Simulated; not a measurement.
# Se2TlIr2, PBE: a self-consistent calculation at fixed positions

Program: an electronic-structure code (development build), plane waves with its own PAW datasets. The cell is a known structure type with other elements put in, at an estimated volume. It was generated, and needn't be a real material.

## Input

Lengths are in Å, energies in eV and positions fractional. Keys for the starting density, mixing and convergence are left out.

```yaml
crystal:
  lattice:
    - [0.0, 4.029391, 0.0]
    - [4.029391, 0.0, 0.0]
    - [2.014695, 2.014695, -6.950388]
  atoms:
    - { symbol: Se, position: [0.36, 0.36, 0.28] }
    - { symbol: Se, position: [0.64, 0.64, 0.72] }
    - { symbol: Tl, position: [0.0, 0.0, 0.0] }
    - { symbol: Ir, position: [0.75, 0.25, 0.5] }
    - { symbol: Ir, position: [0.25, 0.75, 0.5] }
kpoints:
  mp_grid: { grid: [5, 5, 3], shift: [0.5, 0.5, 0.0] }
magnetization:
  spin_polarized: false
scf:
  occupations: { method: methfessel_paxton, width: 0.2855 }
  lower_state_search: "off"
hamiltonian:
  pseudopotentials: { kind: paw }
  xc: pbe
basis:
  ecutwfc: 420
```

## Result

- Free energy: -46252.3382 eV per cell, -9250.4676 eV per atom (its zero depends on the PAW datasets)
- Energy extrapolated to zero smearing: -46252.3319 eV per cell
- Valence electrons: 79
- k-points at the start of the run: 24
- Spin: not polarised

Electrons near each atom are the smooth valence density's integral over a sphere (radii in Å: Se 1.40, Tl 1.40, Ir 1.40). The spheres may overlap, only waves up to 11 Å⁻¹ are summed, and the values aren't ionic charges.

| Atom | Electrons |
|---|---|
| Se 1 | 15.15 |
| Se 2 | 15.15 |
| Tl 3 | 11.13 |
| Ir 4 | 16.01 |
| Ir 5 | 16.01 |

Long-wave Fourier components of the smooth valence density, as its integral over the cell times exp(-iG·r), in electrons:

| h k l | d, Å | Re | Im |
|---|---|---|---|
| 0 0 1 | 6.950 | -24.7 | 0.00 |
| 0 1 0 | 3.870 | -7.19 | 0.00 |
| 0 1 1 | 3.870 | -7.19 | 0.00 |
| 1 0 0 | 3.870 | -7.19 | 0.00 |
| 1 0 1 | 3.870 | -7.19 | 0.00 |
| 0 0 2 | 3.475 | 8.59 | 0.00 |
| 0 1 2 | 3.041 | 26.0 | 0.00 |
| 0 1 -1 | 3.041 | 26.0 | 0.00 |
| 1 0 2 | 3.041 | 26.0 | 0.00 |
| 1 0 -1 | 3.041 | 26.0 | 0.00 |
| 1 1 1 | 2.849 | 8.57 | 0.00 |
| 1 -1 0 | 2.849 | 8.57 | 0.00 |
| 1 1 2 | 2.636 | 19.5 | 0.00 |
| 1 1 0 | 2.636 | 19.5 | 0.00 |

This state isn't known to be the ground state.
